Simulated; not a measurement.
# Ca2V2I2, PBE: a self-consistent calculation at fixed positions

Program: an electronic-structure code (development build), plane waves with its own PAW datasets. The cell is a known structure type with other elements put in, at an estimated volume. It was generated, and needn't be a real material.

## Input

Lengths are in Å, energies in eV and positions fractional. Keys for the starting density, mixing and convergence are left out.

```yaml
crystal:
  lattice:
    - [4.14635099, 0.0, 0.0]
    - [0.0, 4.14635099, 0.0]
    - [0.0, 0.0, 9.10648998]
  atoms:
    - { symbol: Ca, position: [0.0, 0.5, 0.16] }
    - { symbol: Ca, position: [0.5, 0.0, 0.84] }
    - { symbol: V, position: [0.0, 0.0, 0.0], spin: 2.0 }
    - { symbol: V, position: [0.5, 0.5, 0.0], spin: -2.0 }
    - { symbol: I, position: [0.0, 0.5, 0.675] }
    - { symbol: I, position: [0.5, 0.0, 0.325] }
kpoints:
  mp_grid: { grid: [4, 4, 2], shift: [0.5, 0.5, 0.0] }
magnetization:
  spin_polarized: true
  magnetic_field: -4.42
scf:
  occupations: { method: fermi_dirac }
hamiltonian:
  pseudopotentials: { kind: paw }
  xc: pbe
basis:
  ecutwfc: 420
```

## Result

- Free energy: -24479.7387 eV per cell, -4079.9565 eV per atom (its zero depends on the PAW datasets)
- Energy extrapolated to zero smearing: -24479.6465 eV per cell
- Valence electrons: 80
- k-points at the start of the run: 6
- Spin: collinear
- Total spin moment of the cell: about 0.0 μB

Electrons near each atom are the smooth valence density's integral over a sphere (radii in Å: Ca 1.40, V 1.40, I 1.40). The spheres may overlap, only waves up to 11 Å⁻¹ are summed, and the values aren't ionic charges. The spin moments are the program's own, from other spheres that don't overlap.

| Atom | Electrons | Spin moment, μB |
|---|---|---|
| Ca 1 | 8.93 | 0.00 |
| Ca 2 | 8.93 | 0.00 |
| V 3 | 12.32 | 2.59 |
| V 4 | 12.32 | -2.59 |
| I 5 | 15.08 | 0.00 |
| I 6 | 15.08 | 0.00 |

Long-wave Fourier components of the smooth valence density, as its integral over the cell times exp(-iG·r), in electrons:

| h k l | d, Å | Re | Im |
|---|---|---|---|
| 0 0 1 | 9.107 | 20.0 | 0.00 |
| 0 0 2 | 4.553 | -0.58 | 0.00 |
| 0 1 1 | 3.774 | 0.00 | -10.2 |
| 0 1 -1 | 3.774 | 0.00 | 10.2 |
| 1 0 1 | 3.774 | 0.00 | 10.2 |
| 1 0 -1 | 3.774 | 0.00 | -10.2 |
| 0 1 2 | 3.066 | 0.00 | 27.1 |
| 0 1 -2 | 3.066 | 0.00 | -27.1 |
| 1 0 2 | 3.066 | 0.00 | -27.1 |
| 1 0 -2 | 3.066 | 0.00 | 27.1 |
| 0 0 3 | 3.035 | 26.0 | 0.00 |
| 1 1 0 | 2.932 | -14.4 | 0.00 |
| 1 -1 0 | 2.932 | -14.4 | 0.00 |
| 1 1 1 | 2.791 | 18.7 | 0.00 |

This state isn't known to be the ground state.
